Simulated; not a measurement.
# Fe2Li2Hg2, PBE: a self-consistent calculation at fixed positions

Program: an electronic-structure code (development build), plane waves with its own PAW datasets. The cell is a known structure type with other elements put in, then strained and with its atoms displaced. It was generated, and needn't be a real material.

## Input

Lengths are in Å, energies in eV and positions fractional. Keys for the starting density, mixing and convergence are left out.

```yaml
crystal:
  lattice:
    - [3.928131, -0.0041, 0.014377]
    - [-0.0041, 3.88914, 0.020984]
    - [0.023461, 0.034242, 6.341624]
  atoms:
    - { symbol: Fe, position: [0.962871, 0.016319, 0.989642] }
    - { symbol: Fe, position: [0.504374, 0.479734, 0.008147] }
    - { symbol: Li, position: [0.480646, 0.022698, 0.758799] }
    - { symbol: Li, position: [0.975748, 0.495272, 0.224089] }
    - { symbol: Hg, position: [0.513059, 0.003093, 0.239888] }
    - { symbol: Hg, position: [0.987937, 0.514089, 0.75827] }
kpoints:
  mp_grid: { grid: [5, 5, 3], shift: [0.5, 0.5, 0.5] }
magnetization:
  spin_polarized: false
scf:
  occupations: { method: fermi_dirac }
  lower_state_search: "off"
hamiltonian:
  pseudopotentials: { kind: paw }
  xc: pbe
basis:
  ecutwfc: 420
```

## Result

- Free energy: -36993.1772 eV per cell, -6165.5295 eV per atom (its zero depends on the PAW datasets)
- Energy extrapolated to zero smearing: -36993.0296 eV per cell
- Valence electrons: 78
- k-points at the start of the run: 38
- Spin: not polarised

Electrons near each atom are the smooth valence density's integral over a sphere (radii in Å: Fe 1.40, Li 1.40, Hg 1.40). The spheres may overlap, only waves up to 11 Å⁻¹ are summed, and the values aren't ionic charges.

| Atom | Electrons |
|---|---|
| Fe 1 | 16.07 |
| Fe 2 | 16.05 |
| Li 3 | 3.13 |
| Li 4 | 3.24 |
| Hg 5 | 18.89 |
| Hg 6 | 18.87 |

Long-wave Fourier components of the smooth valence density, as its integral over the cell times exp(-iG·r), in electrons:

| h k l | d, Å | Re | Im |
|---|---|---|---|
| 0 0 1 | 6.341 | 32.1 | 0.25 |
| 1 0 0 | 3.928 | -0.34 | 5.83 |
| 0 1 0 | 3.889 | 0.07 | -2.35 |
| 1 0 1 | 3.350 | 0.19 | 27.8 |
| 0 1 1 | 3.331 | -1.26 | -24.4 |
| 1 0 -1 | 3.328 | -0.75 | -21.0 |
| 0 1 -1 | 3.299 | 1.19 | 18.6 |
| 0 0 2 | 3.171 | -6.23 | -0.38 |
| 1 -1 0 | 2.767 | -5.29 | 0.07 |
| 1 1 0 | 2.761 | -4.86 | 3.56 |
| 1 1 1 | 2.543 | 19.3 | 2.41 |
| 1 -1 -1 | 2.538 | 15.8 | 1.42 |
| 1 -1 1 | 2.534 | 20.4 | 1.91 |
| 1 1 -1 | 2.519 | 18.0 | 2.34 |

This state isn't known to be the ground state.
